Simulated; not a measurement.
# AuLi2Sb, PBE: a self-consistent calculation at fixed positions

Program: an electronic-structure code (development build), plane waves with its own PAW datasets. The cell is disordered. It was generated, and needn't be a real material.

## Input

Lengths are in Å, energies in eV and positions fractional. Keys for the starting density, mixing and convergence are left out.

```yaml
crystal:
  lattice:
    - [4.780571, -0.89256, -0.431029]
    - [-0.468885, 3.759567, -0.172869]
    - [0.153312, 0.420134, 4.070357]
  atoms:
    - { symbol: Au, position: [0.947905, 0.159937, 0.202782] }
    - { symbol: Li, position: [0.424595, 0.709827, 0.245357] }
    - { symbol: Sb, position: [0.607835, 0.253131, 0.669121] }
    - { symbol: Li, position: [0.085845, 0.802597, 0.733151] }
kpoints:
  mp_grid: { grid: [4, 5, 5], shift: [0.5, 0.0, 0.5] }
magnetization:
  spin_polarized: false
scf:
  occupations: { method: fermi_dirac }
  lower_state_search: "off"
hamiltonian:
  pseudopotentials: { kind: paw }
  xc: pbe
basis:
  ecutwfc: 420
```

## Result

- Free energy: -20044.2487 eV per cell, -5011.0622 eV per atom (its zero depends on the PAW datasets)
- Energy extrapolated to zero smearing: -20044.2231 eV per cell
- Valence electrons: 40
- k-points at the start of the run: 50
- Spin: not polarised

Electrons near each atom are the smooth valence density's integral over a sphere (radii in Å: Au 1.40, Li 1.40, Sb 1.40). The spheres may overlap, only waves up to 11 Å⁻¹ are summed, and the values aren't ionic charges.

| Atom | Electrons |
|---|---|
| Au 1 | 17.89 |
| Li 2 | 2.88 |
| Sb 3 | 13.18 |
| Li 4 | 2.93 |

Long-wave Fourier components of the smooth valence density, as the integral over the cell of the density times exp(-iG·r), in electrons:

| h k l | d, Å | Re | Im |
|---|---|---|---|
| 1 0 0 | 4.652 | 5.37 | 10.0 |
| 0 0 1 | 4.083 | -1.30 | -4.23 |
| 0 1 0 | 3.618 | 7.24 | -17.7 |
| 1 -1 0 | 3.382 | -3.70 | 4.77 |
| 1 0 -1 | 3.159 | 7.89 | 12.5 |
| 1 0 1 | 2.985 | 5.26 | -14.9 |
| 0 1 1 | 2.753 | 0.20 | -3.49 |
| 1 -1 -1 | 2.701 | -15.6 | 13.0 |
| 0 1 -1 | 2.665 | 3.08 | 5.64 |
| 1 1 0 | 2.518 | 14.7 | -0.61 |
| 1 -1 1 | 2.517 | 20.5 | -0.28 |
| 2 0 0 | 2.326 | 10.2 | -1.44 |
| 2 -1 0 | 2.289 | 5.79 | 7.79 |
| 1 1 -1 | 2.151 | 10.8 | -1.72 |

This state isn't known to be the ground state.
